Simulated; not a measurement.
# Sb2Cd2Br2Se4, LDA with spin-orbit coupling: a self-consistent calculation at fixed positions

Program: an electronic-structure code (development build), plane waves with its own PAW datasets. The cell is a known structure type with other elements put in, at an estimated volume. It was generated, and needn't be a real material.

## Input

Lengths are in Å, energies in eV and positions fractional. Keys for the starting density, mixing and convergence are left out.

```yaml
crystal:
  lattice:
    - [0.0, 3.982261, 0.0]
    - [6.553357, -1.991131, 0.0]
    - [0.18959, 0.0, -9.785148]
  atoms:
    - { symbol: Sb, position: [0.28673, 0.57346, 0.31185] }
    - { symbol: Sb, position: [0.71327, 0.42654, 0.68815] }
    - { symbol: Cd, position: [0.0, 0.0, 0.0] }
    - { symbol: Cd, position: [0.0, 0.0, 0.5] }
    - { symbol: Br, position: [0.36487, 0.72974, 0.92411] }
    - { symbol: Br, position: [0.63513, 0.27026, 0.07589] }
    - { symbol: Se, position: [0.35424, 0.70848, 0.54971] }
    - { symbol: Se, position: [0.64576, 0.29152, 0.45029] }
    - { symbol: Se, position: [0.91539, 0.83078, 0.25877] }
    - { symbol: Se, position: [0.08461, 0.16922, 0.74123] }
kpoints:
  mp_grid: { grid: [5, 3, 2], shift: [0.5, 0.5, 0.5] }
magnetization:
  noncollinear: true
  spin_orbit: true
scf:
  occupations: { method: fermi_dirac, width: 0.0497 }
hamiltonian:
  pseudopotentials: { kind: paw_fr }
  xc: lda
basis:
  ecutwfc: 420
```

## Result

- Free energy: -55843.8085 eV per cell, -5584.3808 eV per atom (its zero depends on the PAW datasets)
- Energy extrapolated to zero smearing: -55843.8085 eV per cell
- Valence electrons: 148
- k-points at the start of the run: 15
- Spin: spinor wavefunctions, with every site's spin moment under 0.01 μB

Electrons near each atom are the smooth valence density's integral over a sphere (radii in Å: Sb 1.40, Cd 1.40, Br 1.40, Se 1.40). The spheres may overlap, only waves up to 11 Å⁻¹ are summed, and the values aren't ionic charges.

| Atom | Electrons |
|---|---|
| Sb 1 | 13.06 |
| Sb 2 | 13.06 |
| Cd 3 | 18.66 |
| Cd 4 | 18.78 |
| Br 5 | 6.02 |
| Br 6 | 6.02 |
| Se 7 | 15.07 |
| Se 8 | 15.07 |
| Se 9 | 15.07 |
| Se 10 | 15.07 |

Long-wave Fourier components of the smooth valence density, as its integral over the cell times exp(-iG·r), in electrons:

| h k l | d, Å | Re | Im |
|---|---|---|---|
| 0 0 1 | 9.785 | -30.0 | 0.00 |
| 0 1 0 | 6.552 | 18.0 | 0.00 |
| 0 1 1 | 5.494 | 34.6 | 0.00 |
| 0 1 -1 | 5.396 | -8.07 | 0.00 |
| 0 0 2 | 4.893 | 17.9 | 0.00 |
| 0 1 2 | 3.957 | 25.0 | 0.00 |
| 0 1 -2 | 3.884 | 28.0 | 0.00 |
| 1 0 0 | 3.810 | 26.8 | 0.00 |
| 1 -1 0 | 3.810 | 26.8 | 0.00 |
| 1 0 1 | 3.557 | 12.6 | 0.00 |
| 1 -1 -1 | 3.557 | 12.6 | 0.00 |
| 1 -1 1 | 3.544 | 7.47 | 0.00 |
| 1 0 -1 | 3.544 | 7.47 | 0.00 |
| 0 2 0 | 3.276 | 1.27 | 0.00 |

This state isn't known to be the ground state.
